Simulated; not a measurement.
# GdO4, r2SCAN0: a self-consistent calculation at fixed positions

Program: an electronic-structure code (development build), plane waves with its own PAW datasets. The system is an isolated atom, molecule or cluster in a periodic box.

## Input

Lengths are in Å, energies in eV and positions fractional. Keys for the starting density, mixing and convergence are left out.

```yaml
crystal:
  lattice:
    - [10.466368, 0.0, 0.0]
    - [0.0, 10.466368, 0.0]
    - [0.0, 0.0, 10.466368]
  atoms:
    - { symbol: Gd, position: [0.5, 0.5, 0.5], spin: 7 }
    - { symbol: O, position: [0.635308438, 0.635308438, 0.635308438] }
    - { symbol: O, position: [0.635308438, 0.364691562, 0.364691562] }
    - { symbol: O, position: [0.364691562, 0.635308438, 0.364691562] }
    - { symbol: O, position: [0.364691562, 0.364691562, 0.635308438] }
kpoints:
  mp_grid: { grid: [1, 1, 1], shift: [0, 0, 0] }
magnetization:
  spin_polarized: true
scf:
  occupations: { method: gaussian, width: 0.0274 }
hamiltonian:
  pseudopotentials: { kind: paw }
  xc: r2scan0
basis:
  ecutwfc: 500
```

## Result

- Free energy: -11604.4287 eV per cell, -2320.8857 eV per atom (its zero depends on the PAW datasets)
- Valence electrons: 42
- Spin: collinear
- Total spin moment of the cell: about 2.0 μB

Electrons near each atom are the smooth valence density's integral over a sphere (radii in Å: Gd 1.40, O 0.95). The spheres may overlap, only waves up to 11 Å⁻¹ are summed, and the values aren't ionic charges. The spin moments are the program's own, from other spheres that don't overlap.

| Atom | Electrons | Spin moment, μB |
|---|---|---|
| Gd 1 | 15.42 | 7.04 |
| O 2 | 5.25 | -1.31 |
| O 3 | 5.29 | -1.17 |
| O 4 | 5.25 | -1.31 |
| O 5 | 5.29 | -1.17 |

Long-wave Fourier components of the smooth valence density, as its integral over the cell times exp(-iG·r), in electrons:

| h k l | d, Å | Re | Im |
|---|---|---|---|
| 0 0 1 | 10.466 | -32.1 | 0.00 |
| 0 1 0 | 10.466 | -32.1 | -0.17 |
| 1 0 0 | 10.466 | -32.1 | 0.00 |
| 0 1 1 | 7.401 | 25.6 | 0.06 |
| 0 1 -1 | 7.401 | 25.6 | 0.06 |
| 1 0 1 | 7.401 | 25.6 | 0.00 |
| 1 0 -1 | 7.401 | 25.6 | 0.00 |
| 1 1 0 | 7.401 | 25.6 | 0.06 |
| 1 -1 0 | 7.401 | 25.6 | -0.06 |
| 1 1 1 | 6.043 | -21.3 | -9.81 |
| 1 1 -1 | 6.043 | -21.3 | 9.86 |
| 1 -1 1 | 6.043 | -21.3 | 9.81 |
| 1 -1 -1 | 6.043 | -21.3 | -9.86 |
| 0 0 2 | 5.233 | 11.2 | 0.00 |

This state isn't known to be the ground state.
